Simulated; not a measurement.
# Li4Sn2Cu2, LDA: a self-consistent calculation at fixed positions

Program: an electronic-structure code (development build), plane waves with its own PAW datasets. The cell is strained, with displaced atoms. It was generated, and needn't be a real material.

## Input

Lengths are in Å, energies in eV and positions fractional. Keys for the starting density, mixing and convergence are left out.

```yaml
crystal:
  lattice:
    - [-3.061397, 6.209036, 2.958498]
    - [3.156131, -0.029515, 3.112262]
    - [3.155109, 3.16562, -0.028493]
  atoms:
    - { symbol: Li, position: [0.248849, 0.800805, 0.495571] }
    - { symbol: Li, position: [0.752416, 0.19447, 0.509564] }
    - { symbol: Sn, position: [0.01342, 3.8e-05, 0.972427] }
    - { symbol: Sn, position: [0.500245, 0.501313, 0.002304] }
    - { symbol: Cu, position: [0.375765, 0.133416, 0.751696] }
    - { symbol: Cu, position: [0.852493, 0.583171, 0.756338] }
    - { symbol: Li, position: [0.124902, 0.371414, 0.251128] }
    - { symbol: Li, position: [0.618784, 0.851137, 0.294334] }
kpoints:
  mp_grid: { grid: [3, 5, 5], shift: [0.0, 0.5, 0.0] }
magnetization:
  spin_polarized: false
scf:
  occupations: { method: methfessel_paxton, width: 0.2315 }
  lower_state_search: "off"
hamiltonian:
  pseudopotentials: { kind: paw }
  xc: lda
basis:
  ecutwfc: 420
```

## Result

- Free energy: -25679.6877 eV per cell, -3209.9610 eV per atom (its zero depends on the PAW datasets)
- Energy extrapolated to zero smearing: -25679.6883 eV per cell
- Valence electrons: 78
- k-points at the start of the run: 38
- Spin: not polarised

Electrons near each atom are the smooth valence density's integral over a sphere (radii in Å: Li 1.40, Sn 1.40, Cu 1.40). The spheres may overlap, only waves up to 11 Å⁻¹ are summed, and the values aren't ionic charges.

| Atom | Electrons |
|---|---|
| Li 1 | 2.81 |
| Li 2 | 2.82 |
| Sn 3 | 12.39 |
| Sn 4 | 12.46 |
| Cu 5 | 18.57 |
| Cu 6 | 18.53 |
| Li 7 | 2.97 |
| Li 8 | 2.90 |

Long-wave Fourier components of the smooth valence density, as the integral over the cell of the density times exp(-iG·r), in electrons:

| h k l | d, Å | Re | Im |
|---|---|---|---|
| 1 0 0 | 7.052 | -2.04 | 0.63 |
| 1 0 1 | 3.827 | -1.24 | -0.75 |
| 0 1 1 | 3.793 | 1.87 | -1.25 |
| 0 1 0 | 3.779 | -1.97 | -3.62 |
| 1 -1 0 | 3.645 | 14.2 | -27.9 |
| 0 0 1 | 3.642 | 14.9 | 29.0 |
| 1 1 1 | 3.598 | 19.5 | -25.6 |
| 2 0 0 | 3.526 | 10.3 | 24.9 |
| 2 0 1 | 3.141 | -12.3 | -3.09 |
| 1 -1 -1 | 3.131 | -13.1 | -1.94 |
| 1 1 0 | 3.087 | -11.7 | -6.12 |
| 2 -1 0 | 2.878 | -1.70 | -1.50 |
| 1 0 -1 | 2.855 | 1.92 | -0.50 |
| 2 1 1 | 2.826 | 5.25 | 7.13 |

This state isn't known to be the ground state.
